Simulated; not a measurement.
# As2, a composed functional: a self-consistent calculation at fixed positions

Program: an electronic-structure code (development build), plane waves with its own PAW datasets. The system is an isolated atom, molecule or cluster in a periodic box.

## Input

Lengths are in Å, energies in eV and positions fractional. Keys for the starting density, mixing and convergence are left out.

```yaml
crystal:
  lattice:
    - [11.901252, 0.0, 0.0]
    - [0.0, 11.516387, 0.0]
    - [0.0, 0.0, 11.468961]
  atoms:
    - { symbol: As, position: [0.245854, 0.548158, 0.457518] }
    - { symbol: As, position: [0.470233, 0.385024, 0.487881] }
kpoints:
  mp_grid: { grid: [1, 1, 1], shift: [0.0, 0.0, 0.0] }
magnetization:
  spin_polarized: false
scf:
  occupations: { method: fermi_dirac }
  lower_state_search: "off"
hamiltonian:
  pseudopotentials: { kind: paw }
  xc: { exchange: r2scan, correlation: pbesol }
basis:
  ecutwfc: 500
```

## Result

- Free energy: -9733.1012 eV per cell, -4866.5506 eV per atom (its zero depends on the PAW datasets)
- Energy extrapolated to zero smearing: -9733.0425 eV per cell
- Valence electrons: 30
- k-points at the start of the run: 1
- Spin: not polarised

Electrons near each atom are the smooth valence density's integral over a sphere (radii in Å: As 1.40). The spheres may overlap, only waves up to 11 Å⁻¹ are summed, and the values aren't ionic charges.

| Atom | Electrons |
|---|---|
| As 1 | 13.40 |
| As 2 | 13.40 |

Long-wave Fourier components of the smooth valence density, as its integral over the cell times exp(-iG·r), in electrons:

| h k l | d, Å | Re | Im |
|---|---|---|---|
| 1 0 0 | 11.901 | -13.9 | -17.3 |
| 0 1 0 | 11.516 | -24.7 | -5.27 |
| 0 0 1 | 11.469 | -28.4 | -4.92 |
| 1 1 0 | 8.276 | 12.4 | 24.5 |
| 1 -1 0 | 8.276 | 7.69 | 6.24 |
| 1 0 1 | 8.258 | 9.53 | 17.1 |
| 1 0 -1 | 8.258 | 17.3 | 15.2 |
| 0 1 1 | 8.127 | 23.8 | 9.53 |
| 0 1 -1 | 8.127 | 23.0 | 0.88 |
| 1 1 1 | 6.711 | -7.63 | -24.9 |
| 1 1 -1 | 6.711 | -16.1 | -21.6 |
| 1 -1 1 | 6.711 | -4.67 | -5.36 |
| 1 -1 -1 | 6.711 | -10.4 | -5.82 |
| 2 0 0 | 5.951 | -0.94 | 4.33 |

This state isn't known to be the ground state.
